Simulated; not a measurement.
# ErSi2Nb2, PBE: a self-consistent calculation at fixed positions

Program: an electronic-structure code (development build), plane waves with its own PAW datasets. The cell is a known structure type with other elements put in, at an estimated volume. It was generated, and needn't be a real material.

## Input

Lengths are in Å, energies in eV and positions fractional. Keys for the starting density, mixing and convergence are left out.

```yaml
crystal:
  lattice:
    - [0.0, 4.23295021, 0.0]
    - [4.23295021, 0.0, 0.0]
    - [2.1164746, 2.1164746, -4.95026833]
  atoms:
    - { symbol: Er, position: [0.0, 0.0, 0.0] }
    - { symbol: Si, position: [0.3726, 0.3726, 0.2548] }
    - { symbol: Si, position: [0.6274, 0.6274, 0.7452] }
    - { symbol: Nb, position: [0.75, 0.25, 0.5] }
    - { symbol: Nb, position: [0.25, 0.75, 0.5] }
kpoints:
  mp_grid: { grid: [5, 5, 4], shift: [0.0, 0.0, 0.5] }
magnetization:
  spin_polarized: true
scf:
  occupations: { method: fermi_dirac, width: 0.1107 }
hamiltonian:
  pseudopotentials: { kind: paw }
  xc: pbe
basis:
  ecutwfc: 420
```

## Result

- Free energy: -22464.3370 eV per cell, -4492.8674 eV per atom (its zero depends on the PAW datasets)
- Energy extrapolated to zero smearing: -22464.2083 eV per cell
- Valence electrons: 56
- k-points at the start of the run: 30
- Spin: collinear
- Total spin moment of the cell: about 2.6 μB

Electrons near each atom are the smooth valence density's integral over a sphere (radii in Å: Er 1.40, Si 1.40, Nb 1.40). The spheres may overlap, only waves up to 11 Å⁻¹ are summed, and the values aren't ionic charges. The spin moments are the program's own, from other spheres that don't overlap.

| Atom | Electrons | Spin moment, μB |
|---|---|---|
| Er 1 | 19.93 | 2.60 |
| Si 2 | 4.00 | 0.00 |
| Si 3 | 4.00 | 0.00 |
| Nb 4 | 11.76 | 0.01 |
| Nb 5 | 11.76 | 0.01 |

Long-wave Fourier components of the smooth valence density, as its integral over the cell times exp(-iG·r), in electrons:

| h k l | d, Å | Re | Im |
|---|---|---|---|
| 0 0 1 | 4.950 | -1.99 | 0.00 |
| 0 1 1 | 3.892 | 14.0 | 0.00 |
| 1 0 1 | 3.892 | 14.0 | 0.00 |
| 0 1 0 | 3.892 | 14.0 | 0.00 |
| 1 0 0 | 3.892 | 14.0 | 0.00 |
| 1 -1 0 | 2.993 | 3.07 | 0.00 |
| 1 1 1 | 2.993 | 3.07 | 0.00 |
| 0 1 2 | 2.603 | 14.2 | 0.00 |
| 1 0 2 | 2.603 | 14.2 | 0.00 |
| 0 1 -1 | 2.603 | 14.2 | 0.00 |
| 1 0 -1 | 2.603 | 14.2 | 0.00 |
| 1 1 2 | 2.561 | 23.9 | 0.00 |
| 1 -1 1 | 2.561 | 23.9 | 0.00 |
| 1 -1 -1 | 2.561 | 23.9 | 0.00 |

This state isn't known to be the ground state. An open f shell has many self-consistent states, and a run often ends in a higher one.
